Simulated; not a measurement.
# CaF6Cr, PBE with spin-orbit coupling: a self-consistent calculation at fixed positions

Program: an electronic-structure code (development build), plane waves with its own PAW datasets. The cell is a known structure type with other elements put in, at an estimated volume. It was generated, and needn't be a real material.

## Input

Lengths are in Å, energies in eV and positions fractional. Keys for the starting density, mixing and convergence are left out.

```yaml
crystal:
  lattice:
    - [2.846176, 1.643236, 4.647784]
    - [-2.846176, 1.643236, 4.647784]
    - [-2.846176, -4.929718, 0.0]
  atoms:
    - { symbol: Ca, position: [0.0, 0.5, 0.5] }
    - { symbol: F, position: [0.468, 0.724, 0.234] }
    - { symbol: F, position: [0.958, 0.234, 0.724] }
    - { symbol: F, position: [0.958, 0.234, 0.234] }
    - { symbol: F, position: [0.532, 0.276, 0.766] }
    - { symbol: F, position: [0.042, 0.766, 0.766] }
    - { symbol: F, position: [0.042, 0.766, 0.276] }
    - { symbol: Cr, position: [0.0, 0.0, 0.0], spin: 3, spin_axis: [0.5, 0.28867, 0.8165] }
kpoints:
  mp_grid: { grid: [5, 4, 4], shift: [0.0, 0.5, 0.5] }
magnetization:
  noncollinear: true
  spin_orbit: true
scf:
  occupations: { method: methfessel_paxton, width: 0.0823 }
hamiltonian:
  pseudopotentials: { kind: paw_fr }
  xc: pbe
basis:
  ecutwfc: 420
```

## Result

- Free energy: -10051.5162 eV per cell, -1256.4395 eV per atom (its zero depends on the PAW datasets)
- Energy extrapolated to zero smearing: -10051.5151 eV per cell
- Valence electrons: 66
- k-points at the start of the run: 40
- Spin: spinor wavefunctions
- Total spin moment of the cell: about (0.0, 0.0, 2.0) μB

Electrons near each atom are the smooth valence density's integral over a sphere (radii in Å: Ca 1.40, F 0.96, Cr 1.40). The spheres may overlap, only waves up to 11 Å⁻¹ are summed, and the values aren't ionic charges. The spin moments are the program's own, under a smooth weight round each atom that overlaps its neighbours', so an atom can show some of a neighbour's spin and they needn't add up to the total.

| Atom | Electrons | Spin moment (x, y, z), μB |
|---|---|---|
| Ca 1 | 8.82 | 0.00, 0.00, 0.00 |
| F 2 | 6.70 | 0.00, 0.00, 0.10 |
| F 3 | 6.70 | 0.00, 0.00, 0.10 |
| F 4 | 6.70 | 0.00, 0.00, 0.10 |
| F 5 | 6.70 | 0.00, 0.00, 0.10 |
| F 6 | 6.70 | 0.00, 0.00, 0.10 |
| F 7 | 6.70 | 0.00, 0.00, 0.10 |
| Cr 8 | 14.26 | 0.00, 0.04, 1.82 |

Long-wave Fourier components of the smooth valence density, as the integral over the cell of the density times exp(-iG·r), in electrons:

| h k l | d, Å | Re | Im |
|---|---|---|---|
| 0 1 0 | 4.648 | 4.24 | 0.00 |
| 1 0 -1 | 4.648 | 4.24 | 0.00 |
| 1 1 0 | 4.648 | 17.5 | 0.00 |
| 0 0 1 | 4.648 | 4.24 | 0.00 |
| 0 1 1 | 4.025 | 29.1 | 0.00 |
| 1 0 0 | 4.025 | 29.1 | 0.00 |
| 1 1 -1 | 4.025 | 29.1 | 0.00 |
| 1 -1 -1 | 2.846 | 3.58 | 0.00 |
| 1 1 1 | 2.846 | 4.35 | 0.00 |
| 2 1 -1 | 2.846 | 4.34 | 0.00 |
| 1 2 0 | 2.846 | 4.34 | 0.00 |
| 0 1 -1 | 2.846 | 3.58 | 0.00 |
| 1 0 -2 | 2.846 | 3.59 | 0.00 |
| 0 2 1 | 2.427 | -0.19 | 0.00 |

This state isn't known to be the ground state.
